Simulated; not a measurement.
# PdCl, PBE0: a self-consistent calculation at fixed positions

Program: an electronic-structure code (development build), plane waves with its own PAW datasets. The cell is a known structure type with other elements put in, at an estimated volume. It was generated, and needn't be a real material.

## Input

Lengths are in Å, energies in eV and positions fractional. Keys for the starting density, mixing and convergence are left out.

```yaml
crystal:
  lattice:
    - [0.0, 2.62759, 2.62759]
    - [2.62759, 0.0, 2.62759]
    - [2.62759, 2.62759, 0.0]
  atoms:
    - { symbol: Pd, position: [0.0, 0.0, 0.0] }
    - { symbol: Cl, position: [0.5, 0.5, 0.5] }
kpoints:
  mp_grid: { grid: [4, 4, 4], shift: [0, 0, 0] }
magnetization:
  spin_polarized: false
scf:
  occupations: { method: fermi_dirac }
hamiltonian:
  pseudopotentials: { kind: paw }
  xc: pbe0
basis:
  ecutwfc: 420
```

## Result

The hybrid ran on the mesh above. Its free energy and density were then corrected to a 6×6×6 mesh, by adding the change that a PBE run showed between the two meshes.

- Free energy: -8054.8423 eV per cell, -4027.4211 eV per atom (its zero depends on the PAW datasets)
- Valence electrons: 25
- k-points at the start of the run: 8
- Spin: not polarised

Electrons near each atom are the smooth valence density's integral over a sphere (radii in Å: Pd 1.40, Cl 1.28). The spheres may overlap, only waves up to 11 Å⁻¹ are summed, and the values aren't ionic charges.

| Atom | Electrons |
|---|---|
| Pd 1 | 17.08 |
| Cl 2 | 6.24 |

Long-wave Fourier components of the smooth valence density, as its integral over the cell times exp(-iG·r), in electrons:

| h k l | d, Å | Re | Im |
|---|---|---|---|
| 0 0 1 | 3.034 | 8.29 | 0.00 |
| 0 1 0 | 3.034 | 8.29 | 0.00 |
| 1 0 0 | 3.034 | 8.29 | 0.00 |
| 1 1 1 | 3.034 | 8.29 | 0.00 |
| 0 1 1 | 2.628 | 13.2 | 0.00 |
| 1 0 1 | 2.628 | 13.2 | 0.00 |
| 1 1 0 | 2.628 | 13.2 | 0.00 |
| 1 2 1 | 1.858 | 7.69 | 0.00 |
| 2 1 1 | 1.858 | 7.69 | 0.00 |
| 0 1 -1 | 1.858 | 7.69 | 0.00 |
| 1 0 -1 | 1.858 | 7.69 | 0.00 |
| 1 1 2 | 1.858 | 7.69 | 0.00 |
| 1 -1 0 | 1.858 | 7.69 | 0.00 |
| 0 1 2 | 1.585 | 4.47 | 0.00 |

This state isn't known to be the ground state.
